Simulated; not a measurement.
# PrInAg2, PBE: a self-consistent calculation at fixed positions

Program: an electronic-structure code (development build), plane waves with its own PAW datasets. The cell is a known structure type with other elements put in, then strained and with its atoms displaced. It was generated, and needn't be a real material.

## Input

Lengths are in Å, energies in eV and positions fractional. Keys for the starting density, mixing and convergence are left out.

```yaml
crystal:
  lattice:
    - [-0.031813, 3.425771, 3.477209]
    - [3.467149, -0.030771, 3.476167]
    - [3.470181, 3.427761, -0.033802]
  atoms:
    - { symbol: Pr, position: [0.457261, 0.52784, 0.541248] }
    - { symbol: In, position: [0.01542, 0.006733, 0.057607] }
    - { symbol: Ag, position: [0.22902, 0.192127, 0.298945] }
    - { symbol: Ag, position: [0.737851, 0.684346, 0.766483] }
kpoints:
  mp_grid: { grid: [5, 5, 5], shift: [0.5, 0.5, 0.0] }
magnetization:
  spin_polarized: false
scf:
  occupations: { method: fermi_dirac }
  lower_state_search: "off"
hamiltonian:
  pseudopotentials: { kind: paw }
  xc: pbe
basis:
  ecutwfc: 420
```

## Result

- Free energy: -27713.1131 eV per cell, -6928.2783 eV per atom (its zero depends on the PAW datasets)
- Energy extrapolated to zero smearing: -27712.8864 eV per cell
- Valence electrons: 64
- k-points at the start of the run: 63
- Spin: not polarised

Electrons near each atom are the smooth valence density's integral over a sphere (radii in Å: Pr 1.40, In 1.40, Ag 1.40). The spheres may overlap, only waves up to 11 Å⁻¹ are summed, and the values aren't ionic charges.

| Atom | Electrons |
|---|---|
| Pr 1 | 10.59 |
| In 2 | 11.61 |
| Ag 3 | 18.26 |
| Ag 4 | 18.24 |

Long-wave Fourier components of the smooth valence density, as its integral over the cell times exp(-iG·r), in electrons:

| h k l | d, Å | Re | Im |
|---|---|---|---|
| 0 0 1 | 4.025 | -1.79 | -0.70 |
| 1 0 0 | 4.022 | 2.61 | -2.92 |
| 0 1 0 | 4.021 | 0.99 | 0.71 |
| 1 1 1 | 3.974 | 3.34 | -2.36 |
| 1 1 0 | 3.493 | -9.32 | -13.7 |
| 0 1 1 | 3.484 | -13.2 | -11.3 |
| 1 0 1 | 3.442 | -13.2 | -0.89 |
| 1 0 -1 | 2.479 | 29.7 | 10.1 |
| 0 1 -1 | 2.463 | 27.4 | 14.1 |
| 1 -1 0 | 2.459 | 30.1 | -4.59 |
| 1 2 1 | 2.455 | 25.4 | 8.68 |
| 2 1 1 | 2.440 | 28.3 | 4.99 |
| 1 1 2 | 2.438 | 28.0 | -4.53 |
| 1 1 -1 | 2.113 | 3.74 | 1.38 |

This state isn't known to be the ground state.
